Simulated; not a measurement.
# EuAg4Sb2, PBE: a self-consistent calculation at fixed positions

Program: an electronic-structure code (development build), plane waves with its own PAW datasets. The cell is disordered. It was generated, and needn't be a real material.

## Input

Lengths are in Å, energies in eV and positions fractional. Keys for the starting density, mixing and convergence are left out.

```yaml
crystal:
  lattice:
    - [6.12115, 0.206248, 0.725136]
    - [0.720872, 5.226556, -0.229157]
    - [-1.417783, -1.372941, 5.626343]
  atoms:
    - { symbol: Eu, position: [0.420421, 0.26636, 0.994122] }
    - { symbol: Ag, position: [0.3906, 0.913599, 0.343925] }
    - { symbol: Ag, position: [0.85276, 0.012967, 0.707809] }
    - { symbol: Ag, position: [0.267584, 0.6786, 0.680802] }
    - { symbol: Ag, position: [0.937414, 0.281104, 0.206675] }
    - { symbol: Sb, position: [0.718267, 0.508603, 0.624628] }
    - { symbol: Sb, position: [0.995598, 0.713807, 0.042905] }
kpoints:
  mp_grid: { grid: [3, 4, 3], shift: [0.5, 0.0, 0.5] }
magnetization:
  spin_polarized: false
scf:
  occupations: { method: fermi_dirac }
  lower_state_search: "off"
hamiltonian:
  pseudopotentials: { kind: paw }
  xc: pbe
basis:
  ecutwfc: 420
```

## Result

- Free energy: -52090.9114 eV per cell, -7441.5588 eV per atom (its zero depends on the PAW datasets)
- Energy extrapolated to zero smearing: -52090.4228 eV per cell
- Valence electrons: 123
- k-points at the start of the run: 19
- Spin: not polarised

Electrons near each atom are the smooth valence density's integral over a sphere (radii in Å: Eu 1.40, Ag 1.40, Sb 1.40). The spheres may overlap, only waves up to 11 Å⁻¹ are summed, and the values aren't ionic charges.

| Atom | Electrons |
|---|---|
| Eu 1 | 14.68 |
| Ag 2 | 17.94 |
| Ag 3 | 18.07 |
| Ag 4 | 18.04 |
| Ag 5 | 18.04 |
| Sb 6 | 13.12 |
| Sb 7 | 13.12 |

Long-wave Fourier components of the smooth valence density, as its integral over the cell times exp(-iG·r), in electrons:

| h k l | d, Å | Re | Im |
|---|---|---|---|
| 1 0 0 | 6.060 | 8.72 | -1.49 |
| 0 0 1 | 5.663 | 0.85 | 7.33 |
| 0 1 0 | 4.992 | 3.73 | 4.96 |
| 0 1 -1 | 4.425 | 11.3 | -9.51 |
| 1 0 -1 | 4.334 | 18.3 | -1.82 |
| 1 1 0 | 4.127 | 16.4 | -1.91 |
| 1 0 1 | 3.966 | 2.45 | -4.32 |
| 1 1 -1 | 3.938 | 17.7 | 2.09 |
| 1 -1 0 | 3.628 | -19.6 | 0.37 |
| 0 1 1 | 3.305 | -19.0 | -19.6 |
| 1 -1 1 | 3.295 | 6.69 | 4.41 |
| 2 0 0 | 3.030 | 1.34 | 41.7 |
| 1 1 1 | 2.945 | -37.0 | 43.2 |
| 1 -1 -1 | 2.860 | 13.3 | -27.0 |

This state isn't known to be the ground state.
